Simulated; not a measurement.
# ZnFeSb, PBE with spin-orbit coupling: a self-consistent calculation at fixed positions

Program: an electronic-structure code (development build), plane waves with its own PAW datasets. The cell is strained, with displaced atoms. It was generated, and needn't be a real material.

## Input

Lengths are in Å, energies in eV and positions fractional. Keys for the starting density, mixing and convergence are left out.

```yaml
crystal:
  lattice:
    - [-0.134827, 2.750811, 2.832469]
    - [2.711522, -0.062039, 2.75968]
    - [2.717102, 2.683602, -0.067619]
  atoms:
    - { symbol: Zn, position: [0.719512, 0.718882, 0.77549] }
    - { symbol: Fe, position: [0.244156, 0.21845, 0.274754] }
    - { symbol: Sb, position: [0.985142, 0.997568, 0.997739] }
kpoints:
  mp_grid: { grid: [5, 6, 6], shift: [0.0, 0.0, 0.0] }
magnetization:
  noncollinear: true
  spin_orbit: true
scf:
  occupations: { method: fermi_dirac, width: 0.0212 }
hamiltonian:
  pseudopotentials: { kind: paw_fr }
  xc: pbe
basis:
  ecutwfc: 420
```

## Result

- Free energy: -14283.6086 eV per cell, -4761.2029 eV per atom (its zero depends on the PAW datasets)
- Energy extrapolated to zero smearing: -14283.6069 eV per cell
- Valence electrons: 43
- k-points at the start of the run: 92
- Spin: spinor wavefunctions, with every site's spin moment under 0.01 μB

Electrons near each atom are the smooth valence density's integral over a sphere (radii in Å: Zn 1.40, Fe 1.40, Sb 1.40). The spheres may overlap, only waves up to 11 Å⁻¹ are summed, and the values aren't ionic charges.

| Atom | Electrons |
|---|---|
| Zn 1 | 11.97 |
| Fe 2 | 16.28 |
| Sb 3 | 13.93 |

Long-wave Fourier components of the smooth valence density, as its integral over the cell times exp(-iG·r), in electrons:

| h k l | d, Å | Re | Im |
|---|---|---|---|
| 1 0 0 | 3.322 | 8.33 | -2.57 |
| 0 0 1 | 3.215 | 8.91 | -3.09 |
| 0 1 0 | 3.211 | 10.0 | -3.05 |
| 1 1 1 | 3.115 | 10.1 | 4.51 |
| 1 1 0 | 2.827 | -9.93 | -4.77 |
| 0 1 1 | 2.777 | -10.7 | -0.51 |
| 1 0 1 | 2.746 | -10.6 | 1.94 |
| 1 0 -1 | 2.033 | 20.4 | 4.33 |
| 1 -1 0 | 2.000 | 20.5 | -0.93 |
| 2 1 1 | 1.970 | 19.6 | 4.74 |
| 0 1 -1 | 1.970 | 19.4 | 5.06 |
| 1 2 1 | 1.933 | 19.0 | 5.53 |
| 1 1 2 | 1.909 | 19.5 | 0.55 |
| 2 1 0 | 1.729 | 5.79 | 3.21 |

This state isn't known to be the ground state.
